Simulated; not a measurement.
# Tb2O4, r2SCAN: a self-consistent calculation at fixed positions

Program: an electronic-structure code (development build), plane waves with its own PAW datasets. The cell is a known structure type with other elements put in, at an estimated volume. It was generated, and needn't be a real material.

## Input

Lengths are in Å, energies in eV and positions fractional. Keys for the starting density, mixing and convergence are left out.

```yaml
crystal:
  lattice:
    - [2.58622588, 2.58622588, 0.0]
    - [-2.58622588, 2.58622588, 0.0]
    - [0.0, 0.0, 5.17245176]
  atoms:
    - { symbol: Tb, position: [0.0, 0.0, 0.0], spin: 7.0 }
    - { symbol: Tb, position: [0.5, 0.5, 0.5], spin: -7.0 }
    - { symbol: O, position: [0.5, 0.0, 0.25] }
    - { symbol: O, position: [0.0, 0.5, 0.75] }
    - { symbol: O, position: [0.5, 0.0, 0.75] }
    - { symbol: O, position: [0.0, 0.5, 0.25] }
kpoints:
  mp_grid: { grid: [5, 5, 4], shift: [0.0, 0.0, 0.5] }
magnetization:
  spin_polarized: true
scf:
  occupations: { method: fermi_dirac }
hamiltonian:
  pseudopotentials: { kind: paw }
  xc: r2scan
basis:
  ecutwfc: 500
```

## Result

- Free energy: -22197.9303 eV per cell, -3699.6551 eV per atom (its zero depends on the PAW datasets)
- Energy extrapolated to zero smearing: -22197.9273 eV per cell
- Valence electrons: 62
- k-points at the start of the run: 12
- Spin: collinear
- Total spin moment of the cell: about 0.0 μB

Electrons near each atom are the smooth valence density's integral over a sphere (radii in Å: Tb 1.40, O 0.95). The spheres may overlap, only waves up to 11 Å⁻¹ are summed, and the values aren't ionic charges. The spin moments are the program's own, from other spheres that don't overlap.

| Atom | Electrons | Spin moment, μB |
|---|---|---|
| Tb 1 | 16.93 | 6.42 |
| Tb 2 | 16.93 | -6.42 |
| O 3 | 5.79 | 0.00 |
| O 4 | 5.79 | 0.00 |
| O 5 | 5.79 | 0.00 |
| O 6 | 5.79 | 0.00 |

Long-wave Fourier components of the smooth valence density, as its integral over the cell times exp(-iG·r), in electrons:

| h k l | d, Å | Re | Im |
|---|---|---|---|
| 0 1 1 | 2.986 | 22.7 | 0.00 |
| 0 1 -1 | 2.986 | 22.7 | 0.00 |
| 1 0 1 | 2.986 | 22.7 | 0.00 |
| 1 0 -1 | 2.986 | 22.7 | 0.00 |
| 0 0 2 | 2.586 | 3.61 | 0.00 |
| 1 1 0 | 2.586 | 3.61 | 0.00 |
| 1 -1 0 | 2.586 | 3.61 | 0.00 |
| 0 2 0 | 1.829 | 23.7 | 0.00 |
| 1 1 2 | 1.829 | 23.7 | 0.00 |
| 1 1 -2 | 1.829 | 23.7 | 0.00 |
| 1 -1 2 | 1.829 | 23.7 | 0.00 |
| 1 -1 -2 | 1.829 | 23.7 | 0.00 |
| 2 0 0 | 1.829 | 23.7 | 0.00 |
| 0 1 3 | 1.560 | 9.71 | 0.00 |

This state isn't known to be the ground state. An open f shell has many self-consistent states, and a run often ends in a higher one.
